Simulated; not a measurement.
# Ca4Al4Ge4, PBE: a self-consistent calculation at fixed positions

Program: an electronic-structure code (development build), plane waves with its own PAW datasets. The cell is a known structure type with other elements put in, at an estimated volume. It was generated, and needn't be a real material.

## Input

Lengths are in Å, energies in eV and positions fractional. Keys for the starting density, mixing and convergence are left out.

```yaml
crystal:
  lattice:
    - [7.424428, 0.0, 0.0]
    - [0.0, 4.522833, 0.0]
    - [0.0, 0.0, 8.39315]
  atoms:
    - { symbol: Ca, position: [0.1484, 0.25, 0.0731] }
    - { symbol: Ca, position: [0.3516, 0.75, 0.5731] }
    - { symbol: Ca, position: [0.6484, 0.25, 0.4269] }
    - { symbol: Ca, position: [0.8516, 0.75, 0.9269] }
    - { symbol: Al, position: [0.0214, 0.25, 0.6785] }
    - { symbol: Al, position: [0.4786, 0.75, 0.1785] }
    - { symbol: Al, position: [0.5214, 0.25, 0.8215] }
    - { symbol: Al, position: [0.9786, 0.75, 0.3215] }
    - { symbol: Ge, position: [0.2655, 0.25, 0.3933] }
    - { symbol: Ge, position: [0.2345, 0.75, 0.8933] }
    - { symbol: Ge, position: [0.7655, 0.25, 0.1067] }
    - { symbol: Ge, position: [0.7345, 0.75, 0.6067] }
kpoints:
  mp_grid: { grid: [3, 4, 2], shift: [0.0, 0.5, 0.0] }
magnetization:
  spin_polarized: false
scf:
  occupations: { method: fermi_dirac }
  lower_state_search: "off"
hamiltonian:
  pseudopotentials: { kind: paw }
  xc: pbe
basis:
  ecutwfc: 420
```

## Result

- Free energy: -26598.0022 eV per cell, -2216.5002 eV per atom (its zero depends on the PAW datasets)
- Energy extrapolated to zero smearing: -26597.9231 eV per cell
- Valence electrons: 108
- k-points at the start of the run: 8
- Spin: not polarised

Electrons near each atom are the smooth valence density's integral over a sphere (radii in Å: Ca 1.40, Al 1.40, Ge 1.40). The spheres may overlap, only waves up to 11 Å⁻¹ are summed, and the values aren't ionic charges.

| Atom | Electrons |
|---|---|
| Ca 1 | 8.59 |
| Ca 2 | 8.59 |
| Ca 3 | 8.59 |
| Ca 4 | 8.59 |
| Al 5 | 1.69 |
| Al 6 | 1.69 |
| Al 7 | 1.69 |
| Al 8 | 1.69 |
| Ge 9 | 12.90 |
| Ge 10 | 12.90 |
| Ge 11 | 12.90 |
| Ge 12 | 12.90 |

Long-wave Fourier components of the smooth valence density, as the integral over the cell of the density times exp(-iG·r), in electrons:

| h k l | d, Å | Re | Im |
|---|---|---|---|
| 1 0 1 | 5.561 | 18.0 | 0.00 |
| 1 0 -1 | 5.561 | 18.0 | 0.00 |
| 0 0 2 | 4.197 | 24.5 | 0.00 |
| 0 1 1 | 3.982 | -35.8 | 0.00 |
| 0 1 -1 | 3.982 | 35.8 | 0.00 |
| 2 0 0 | 3.712 | -46.4 | 0.00 |
| 1 0 2 | 3.653 | 24.7 | 0.00 |
| 1 0 -2 | 3.653 | -24.7 | 0.00 |
| 1 1 1 | 3.509 | 15.0 | 0.00 |
| 1 1 -1 | 3.509 | 15.0 | 0.00 |
| 1 -1 1 | 3.509 | -15.0 | 0.00 |
| 1 -1 -1 | 3.509 | -15.0 | 0.00 |
| 2 0 1 | 3.395 | -4.94 | 0.00 |
| 2 0 -1 | 3.395 | 4.94 | 0.00 |

This state isn't known to be the ground state.
